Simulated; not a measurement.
# HfSe6AgP2, a composed functional: a self-consistent calculation at fixed positions

Program: an electronic-structure code (development build), plane waves with its own PAW datasets. The cell is a known structure type with other elements put in, at an estimated volume. It was generated, and needn't be a real material.

## Input

Lengths are in Å, energies in eV and positions fractional. Keys for the starting density, mixing and convergence are left out.

```yaml
crystal:
  lattice:
    - [6.457431, 0.0, 0.0]
    - [3.228716, -5.612146, 0.0]
    - [2.057773, 0.0, -6.807096]
  atoms:
    - { symbol: Hf, position: [0.327, 0.346, 0.0] }
    - { symbol: Se, position: [0.3872, 0.6594, 0.7402] }
    - { symbol: Se, position: [0.9534, 0.6594, 0.2598] }
    - { symbol: Ag, position: [0.668, 0.664, 0.0] }
    - { symbol: Se, position: [0.7231, 0.0476, 0.7484] }
    - { symbol: Se, position: [0.2293, 0.0476, 0.2516] }
    - { symbol: P, position: [0.0511, 0.0, 0.8354] }
    - { symbol: P, position: [0.9489, 0.0, 0.1646] }
    - { symbol: Se, position: [0.5641, 0.3214, 0.2547] }
    - { symbol: Se, position: [0.1145, 0.3214, 0.7453] }
kpoints:
  mp_grid: { grid: [4, 3, 3], shift: [0.0, 0.5, 0.5] }
magnetization:
  spin_polarized: false
scf:
  occupations: { method: fermi_dirac, width: 0.0129 }
  lower_state_search: "off"
hamiltonian:
  pseudopotentials: { kind: paw }
  xc: { exchange: r2scan, correlation: pbe }
basis:
  ecutwfc: 500
```

## Result

- Free energy: -57723.2748 eV per cell, -5772.3275 eV per atom (its zero depends on the PAW datasets)
- Energy extrapolated to zero smearing: -57723.2720 eV per cell
- Valence electrons: 151
- k-points at the start of the run: 19
- Spin: not polarised

Electrons near each atom are the smooth valence density's integral over a sphere (radii in Å: Hf 1.40, Se 1.40, Ag 1.40, P 1.39). The spheres may overlap, only waves up to 11 Å⁻¹ are summed, and the values aren't ionic charges.

| Atom | Electrons |
|---|---|
| Hf 1 | 24.01 |
| Se 2 | 15.17 |
| Se 3 | 15.18 |
| Ag 4 | 17.87 |
| Se 5 | 15.15 |
| Se 6 | 15.15 |
| P 7 | 4.95 |
| P 8 | 4.95 |
| Se 9 | 15.12 |
| Se 10 | 15.12 |

Long-wave Fourier components of the smooth valence density, as its integral over the cell times exp(-iG·r), in electrons:

| h k l | d, Å | Re | Im |
|---|---|---|---|
| 0 0 1 | 6.807 | 42.0 | 0.00 |
| 0 1 0 | 5.612 | -14.8 | -14.3 |
| 1 0 0 | 5.415 | -12.1 | -14.3 |
| 1 1 0 | 5.415 | -12.1 | 14.3 |
| 1 0 1 | 4.883 | -13.1 | -9.45 |
| 1 1 1 | 4.883 | -13.1 | 9.45 |
| 0 1 1 | 4.330 | -15.9 | -4.57 |
| 0 1 -1 | 4.330 | -15.9 | -4.57 |
| 1 0 -1 | 3.795 | -15.5 | -0.27 |
| 1 1 -1 | 3.795 | -15.5 | 0.27 |
| 0 0 2 | 3.404 | -39.5 | 0.00 |
| 1 0 2 | 3.280 | -17.3 | 4.06 |
| 1 1 2 | 3.280 | -17.3 | -4.05 |
| 1 -1 0 | 3.201 | 33.2 | 1.54 |

This state isn't known to be the ground state.
